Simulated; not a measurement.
# S2SrNi2, HSE06: a self-consistent calculation at fixed positions

Program: an electronic-structure code (development build), plane waves with its own PAW datasets. The cell is a known structure type with other elements put in, at an estimated volume. It was generated, and needn't be a real material.

## Input

Lengths are in Å, energies in eV and positions fractional. Keys for the starting density, mixing and convergence are left out.

```yaml
crystal:
  lattice:
    - [0.0, 3.707555, 0.0]
    - [3.707555, 0.0, 0.0]
    - [1.853778, 1.853778, -6.273309]
  atoms:
    - { symbol: S, position: [0.36, 0.36, 0.28] }
    - { symbol: S, position: [0.64, 0.64, 0.72] }
    - { symbol: Sr, position: [0.0, 0.0, 0.0] }
    - { symbol: Ni, position: [0.75, 0.25, 0.5] }
    - { symbol: Ni, position: [0.25, 0.75, 0.5] }
kpoints:
  mp_grid: { grid: [3, 3, 2], shift: [0, 0, 0] }
magnetization:
  spin_polarized: false
scf:
  occupations: { method: gaussian, width: 0.0172 }
hamiltonian:
  pseudopotentials: { kind: paw }
  xc: hse06
basis:
  ecutwfc: 420
```

## Result

The hybrid ran on the mesh above. Its free energy and density were then corrected to a 5×5×3 mesh, by adding the change that a PBE run showed between the two meshes.

- Free energy: -17031.3357 eV per cell, -3406.2671 eV per atom (its zero depends on the PAW datasets)
- Valence electrons: 58
- k-points at the start of the run: 8
- Spin: not polarised

Electrons near each atom are the smooth valence density's integral over a sphere (radii in Å: S 1.32, Sr 1.40, Ni 1.38). The spheres may overlap, only waves up to 11 Å⁻¹ are summed, and the values aren't ionic charges.

| Atom | Electrons |
|---|---|
| S 1 | 5.50 |
| S 2 | 5.50 |
| Sr 3 | 8.00 |
| Ni 4 | 17.95 |
| Ni 5 | 17.95 |

Long-wave Fourier components of the smooth valence density, as its integral over the cell times exp(-iG·r), in electrons:

| h k l | d, Å | Re | Im |
|---|---|---|---|
| 0 0 1 | 6.273 | -27.5 | 0.00 |
| 0 1 0 | 3.556 | 1.20 | 0.00 |
| 0 1 1 | 3.556 | 1.20 | 0.00 |
| 1 0 0 | 3.556 | 1.20 | 0.00 |
| 1 0 1 | 3.556 | 1.20 | 0.00 |
| 0 0 2 | 3.137 | 27.4 | 0.00 |
| 0 1 2 | 2.774 | 8.01 | 0.00 |
| 0 1 -1 | 2.774 | 8.02 | 0.00 |
| 1 0 2 | 2.774 | 8.01 | 0.00 |
| 1 0 -1 | 2.774 | 8.02 | 0.00 |
| 1 -1 0 | 2.622 | -17.6 | 0.00 |
| 1 1 1 | 2.622 | -17.7 | 0.00 |
| 1 -1 1 | 2.419 | 27.2 | 0.00 |
| 1 -1 -1 | 2.419 | 27.2 | 0.00 |

This state isn't known to be the ground state.
